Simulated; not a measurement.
# Pd3S8P2, PBE: a self-consistent calculation at fixed positions

Program: an electronic-structure code (development build), plane waves with its own PAW datasets. The cell is a crystal's, with a point defect. It was generated, and needn't be a real material.

## Input

Lengths are in Å, energies in eV and positions fractional. Keys for the starting density, mixing and convergence are left out.

```yaml
crystal:
  lattice:
    - [6.973871, -0.064967, -0.143356]
    - [-3.543198, 6.196495, -0.058179]
    - [-0.151807, -0.158785, 7.353618]
  atoms:
    - { symbol: Pd, position: [0.534464, 0.019117, 0.010235] }
    - { symbol: Pd, position: [0.025788, 0.517101, 0.987482] }
    - { symbol: Pd, position: [0.494808, 0.517945, 0.01074] }
    - { symbol: S, position: [0.165401, 0.815898, 0.167434] }
    - { symbol: S, position: [0.213025, 0.352364, 0.197481] }
    - { symbol: S, position: [0.67882, 0.846841, 0.202287] }
    - { symbol: S, position: [0.831946, 0.211397, 0.795293] }
    - { symbol: S, position: [0.30861, 0.168785, 0.822659] }
    - { symbol: S, position: [0.84094, 0.673917, 0.803412] }
    - { symbol: P, position: [0.380923, 0.690898, 0.304619] }
    - { symbol: S, position: [0.668251, 0.383251, 0.693646] }
    - { symbol: P, position: [0.319998, 0.630167, 0.581398] }
    - { symbol: S, position: [0.619112, 0.292843, 0.403172] }
kpoints:
  mp_grid: { grid: [3, 3, 3], shift: [0.0, 0.5, 0.0] }
magnetization:
  spin_polarized: false
scf:
  occupations: { method: cold, width: 0.0181 }
  lower_state_search: "off"
hamiltonian:
  pseudopotentials: { kind: paw }
  xc: pbe
total_charge: -1
basis:
  ecutwfc: 420
```

## Result

- Free energy: -29636.9269 eV per cell, -2279.7636 eV per atom (its zero depends on the PAW datasets)
- Energy extrapolated to zero smearing: -29636.9266 eV per cell
- Valence electrons: 113
- k-points at the start of the run: 14
- Spin: not polarised

Electrons near each atom are the smooth valence density's integral over a sphere (radii in Å: Pd 1.40, S 1.32, P 1.39). The spheres may overlap, only waves up to 11 Å⁻¹ are summed, and the values aren't ionic charges.

| Atom | Electrons |
|---|---|
| Pd 1 | 17.19 |
| Pd 2 | 17.46 |
| Pd 3 | 17.37 |
| S 4 | 5.37 |
| S 5 | 5.37 |
| S 6 | 5.58 |
| S 7 | 5.37 |
| S 8 | 5.13 |
| S 9 | 5.53 |
| P 10 | 5.27 |
| S 11 | 5.75 |
| P 12 | 4.35 |
| S 13 | 5.16 |

Long-wave Fourier components of the smooth valence density, as its integral over the cell times exp(-iG·r), in electrons:

| h k l | d, Å | Re | Im |
|---|---|---|---|
| 0 0 1 | 7.344 | 49.6 | -0.73 |
| 0 1 0 | 6.159 | -21.8 | -0.08 |
| 1 -1 0 | 6.117 | -17.7 | 2.30 |
| 1 0 0 | 6.014 | -21.5 | 0.82 |
| 0 1 -1 | 4.823 | -18.1 | 6.69 |
| 1 0 -1 | 4.789 | 0.70 | -7.81 |
| 1 -1 -1 | 4.736 | -20.4 | 5.13 |
| 1 -1 1 | 4.665 | -0.14 | 2.47 |
| 0 1 1 | 4.622 | -0.35 | -0.57 |
| 1 0 1 | 4.528 | -16.2 | 4.53 |
| 0 0 2 | 3.672 | 23.1 | -1.13 |
| 1 -2 0 | 3.568 | -8.35 | -2.80 |
| 1 1 0 | 3.507 | -8.16 | 8.22 |
| 2 -1 0 | 3.484 | -9.34 | -5.72 |

This state isn't known to be the ground state.
